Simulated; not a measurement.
# P2NiAl2O10, a composed functional: a self-consistent calculation at fixed positions

Program: an electronic-structure code (development build), plane waves with its own PAW datasets. The cell is a slab in vacuum. It was generated, and needn't be a real material.

## Input

Lengths are in Å, energies in eV and positions fractional. Keys for the starting density, mixing and convergence are left out.

```yaml
crystal:
  lattice:
    - [5.93221, 0.0, 0.0]
    - [0.722674, -6.177993, 0.0]
    - [0.0, 0.0, 20.247319]
  atoms:
    - { symbol: P, position: [0.023756, 0.937349, 0.51971529] }
    - { symbol: P, position: [0.205421, 0.380688, 0.51742815] }
    - { symbol: Ni, position: [0.516695, 0.028099, 0.41980867], spin: 2.0 }
    - { symbol: Al, position: [0.551002, 0.845964, 0.56121629] }
    - { symbol: Al, position: [0.674587, 0.463962, 0.47275026] }
    - { symbol: O, position: [0.853977, 0.817149, 0.58019133] }
    - { symbol: O, position: [0.373354, 0.505424, 0.45739129] }
    - { symbol: O, position: [0.989767, 0.180117, 0.56498147] }
    - { symbol: O, position: [0.238206, 0.1278, 0.47094548] }
    - { symbol: O, position: [0.268045, 0.795416, 0.55635275] }
    - { symbol: O, position: [0.962492, 0.506112, 0.47948294] }
    - { symbol: O, position: [0.521938, 0.093494, 0.57454314] }
    - { symbol: O, position: [0.713354, 0.223395, 0.460899] }
    - { symbol: O, position: [0.610177, 0.82008, 0.48520121] }
    - { symbol: O, position: [0.615818, 0.494208, 0.55063856] }
kpoints:
  mp_grid: { grid: [3, 3, 1], shift: [0.0, 0.0, 0.0] }
magnetization:
  spin_polarized: true
scf:
  occupations: { method: fermi_dirac }
hamiltonian:
  pseudopotentials: { kind: paw }
  xc: { exchange: b88, correlation: lda }
efield:
  axis: 3
  dipole_correction: true
  amplitude: -0.016
basis:
  ecutwfc: 420
```

## Result

- Free energy: -14284.1032 eV per cell, -952.2735 eV per atom (its zero depends on the PAW datasets)
- Energy extrapolated to zero smearing: -14283.9500 eV per cell
- Valence electrons: 94
- k-points at the start of the run: 5
- Spin: collinear
- Total spin moment of the cell: about 5.2 μB

Electrons near each atom are the smooth valence density's integral over a sphere (radii in Å: P 1.39, Ni 1.38, Al 1.40, O 0.95). The spheres may overlap, only waves up to 11 Å⁻¹ are summed, and the values aren't ionic charges. The spin moments are the program's own, from other spheres that don't overlap.

| Atom | Electrons | Spin moment, μB |
|---|---|---|
| P 1 | 5.52 | 0.01 |
| P 2 | 5.38 | 0.00 |
| Ni 3 | 17.47 | 1.32 |
| Al 4 | 5.89 | 0.00 |
| Al 5 | 5.97 | 0.00 |
| O 6 | 5.64 | 0.31 |
| O 7 | 5.70 | 0.21 |
| O 8 | 5.56 | 0.10 |
| O 9 | 5.65 | 0.14 |
| O 10 | 5.75 | 0.15 |
| O 11 | 5.78 | 0.08 |
| O 12 | 5.58 | 0.65 |
| O 13 | 5.78 | 0.24 |
| O 14 | 5.79 | 0.36 |
| O 15 | 5.58 | 0.68 |

Long-wave Fourier components of the smooth valence density, as its integral over the cell times exp(-iG·r), in electrons:

| h k l | d, Å | Re | Im |
|---|---|---|---|
| 0 0 1 | 20.247 | -87.4 | -0.31 |
| 0 0 2 | 10.124 | 69.2 | 0.81 |
| 0 0 3 | 6.749 | -44.0 | -1.63 |
| 0 1 0 | 6.178 | 17.4 | -5.04 |
| 0 1 1 | 5.909 | -18.9 | 1.80 |
| 0 1 -1 | 5.909 | -10.4 | 7.61 |
| 1 0 0 | 5.892 | -19.2 | 4.48 |
| 1 0 1 | 5.657 | 16.1 | 4.81 |
| 1 0 -1 | 5.657 | 17.8 | -12.4 |
| 0 1 2 | 5.274 | 14.7 | 1.15 |
| 0 1 -2 | 5.274 | -0.46 | -8.62 |
| 1 0 2 | 5.092 | -9.49 | -13.0 |
| 1 0 -2 | 5.092 | -12.2 | 16.8 |
| 0 0 4 | 5.062 | 17.9 | 2.77 |

This state isn't known to be the ground state.
